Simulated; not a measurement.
# MoGa3, r2SCAN0: a self-consistent calculation at fixed positions

Program: an electronic-structure code (development build), plane waves with its own PAW datasets. The cell is a known structure type with other elements put in, at an estimated volume. It was generated, and needn't be a real material.

## Input

Lengths are in Å, energies in eV and positions fractional. Keys for the starting density, mixing and convergence are left out.

```yaml
crystal:
  lattice:
    - [3.995267, 0.0, 0.0]
    - [0.0, 3.995267, 0.0]
    - [0.0, 0.0, 3.995267]
  atoms:
    - { symbol: Mo, position: [0.0, 0.0, 0.0] }
    - { symbol: Ga, position: [0.0, 0.5, 0.5] }
    - { symbol: Ga, position: [0.5, 0.0, 0.5] }
    - { symbol: Ga, position: [0.5, 0.5, 0.0] }
kpoints:
  mp_grid: { grid: [3, 3, 3], shift: [0, 0, 0] }
magnetization:
  spin_polarized: false
scf:
  occupations: { method: fermi_dirac }
hamiltonian:
  pseudopotentials: { kind: paw }
  xc: r2scan0
basis:
  ecutwfc: 500
```

## Result

The hybrid ran on the mesh above. Its free energy and density were then corrected to a 5×5×5 mesh, by adding the change that an r2SCAN run showed between the two meshes.

- Free energy: -16332.7952 eV per cell, -4083.1988 eV per atom (its zero depends on the PAW datasets)
- Valence electrons: 53
- k-points at the start of the run: 4
- Spin: not polarised

Electrons near each atom are the smooth valence density's integral over a sphere (radii in Å: Mo 1.40, Ga 1.40). The spheres may overlap, only waves up to 11 Å⁻¹ are summed, and the values aren't ionic charges.

| Atom | Electrons |
|---|---|
| Mo 1 | 12.58 |
| Ga 2 | 12.03 |
| Ga 3 | 12.03 |
| Ga 4 | 12.03 |

Long-wave Fourier components of the smooth valence density, as its integral over the cell times exp(-iG·r), in electrons:

| h k l | d, Å | Re | Im |
|---|---|---|---|
| 0 0 1 | 3.995 | -0.50 | 0.00 |
| 0 1 0 | 3.995 | -0.50 | 0.00 |
| 1 0 0 | 3.995 | -0.50 | 0.00 |
| 0 1 1 | 2.825 | -1.59 | 0.00 |
| 0 1 -1 | 2.825 | -1.59 | 0.00 |
| 1 0 1 | 2.825 | -1.59 | 0.00 |
| 1 0 -1 | 2.825 | -1.59 | 0.00 |
| 1 1 0 | 2.825 | -1.59 | 0.00 |
| 1 -1 0 | 2.825 | -1.59 | 0.00 |
| 1 1 1 | 2.307 | 28.5 | 0.00 |
| 1 1 -1 | 2.307 | 28.5 | 0.00 |
| 1 -1 1 | 2.307 | 28.5 | 0.00 |
| 1 -1 -1 | 2.307 | 28.5 | 0.00 |
| 0 0 2 | 1.998 | 25.1 | 0.00 |

This state isn't known to be the ground state.
